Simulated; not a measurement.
# Te4Ag2Sb2, r2SCAN: a self-consistent calculation at fixed positions

Program: an electronic-structure code (development build), plane waves with its own PAW datasets. The cell is a slab in vacuum. It was generated, and needn't be a real material.

## Input

Lengths are in Å, energies in eV and positions fractional. Keys for the starting density, mixing and convergence are left out.

```yaml
crystal:
  lattice:
    - [7.309456, 0.0, 0.0]
    - [-1.323759, 4.213689, 0.0]
    - [0.0, 0.0, 23.41180543]
  atoms:
    - { symbol: Te, position: [0.830422, 0.882695, 0.47411083] }
    - { symbol: Te, position: [0.906394, 0.466665, 0.63693531] }
    - { symbol: Te, position: [0.297047, 0.590209, 0.40872989] }
    - { symbol: Te, position: [0.377144, 0.178749, 0.5663629] }
    - { symbol: Ag, position: [0.551933, 0.200836, 0.44595773] }
    - { symbol: Ag, position: [0.610578, 0.845605, 0.60255376] }
    - { symbol: Sb, position: [0.020041, 0.964741, 0.3630647] }
    - { symbol: Sb, position: [0.092472, 0.504247, 0.51606765] }
kpoints:
  mp_grid: { grid: [3, 4, 1], shift: [0.5, 0.0, 0.0] }
magnetization:
  spin_polarized: false
scf:
  occupations: { method: fermi_dirac, width: 0.0106 }
  lower_state_search: "off"
hamiltonian:
  pseudopotentials: { kind: paw }
  xc: r2scan
efield:
  axis: 3
  dipole_correction: true
basis:
  ecutwfc: 500
```

## Result

- Free energy: -56183.6397 eV per cell, -7022.9550 eV per atom (its zero depends on the PAW datasets)
- Energy extrapolated to zero smearing: -56183.6373 eV per cell
- Valence electrons: 132
- k-points at the start of the run: 7
- Spin: not polarised

Electrons near each atom are the smooth valence density's integral over a sphere (radii in Å: Te 1.40, Ag 1.40, Sb 1.40). The spheres may overlap, only waves up to 11 Å⁻¹ are summed, and the values aren't ionic charges.

| Atom | Electrons |
|---|---|
| Te 1 | 14.05 |
| Te 2 | 13.93 |
| Te 3 | 14.05 |
| Te 4 | 14.02 |
| Ag 5 | 17.93 |
| Ag 6 | 17.90 |
| Sb 7 | 12.87 |
| Sb 8 | 12.91 |

Long-wave Fourier components of the smooth valence density, as its integral over the cell times exp(-iG·r), in electrons:

| h k l | d, Å | Re | Im |
|---|---|---|---|
| 0 0 1 | 23.412 | -111 | 2.61 |
| 0 0 2 | 11.706 | 60.2 | -2.51 |
| 0 0 3 | 7.804 | -7.33 | -1.32 |
| 1 0 0 | 6.973 | -1.28 | 4.63 |
| 1 0 1 | 6.683 | -7.61 | -8.08 |
| 1 0 -1 | 6.683 | 17.6 | 2.48 |
| 1 0 2 | 5.991 | 4.49 | 6.21 |
| 1 0 -2 | 5.991 | -27.0 | -8.15 |
| 0 0 4 | 5.853 | -23.7 | 7.63 |
| 1 0 3 | 5.200 | 3.89 | -1.13 |
| 1 0 -3 | 5.200 | 16.7 | 7.32 |
| 0 0 5 | 4.682 | 26.9 | -13.7 |
| 1 0 4 | 4.483 | -7.59 | -3.58 |
| 1 0 -4 | 4.483 | 13.6 | 1.23 |

This state isn't known to be the ground state.
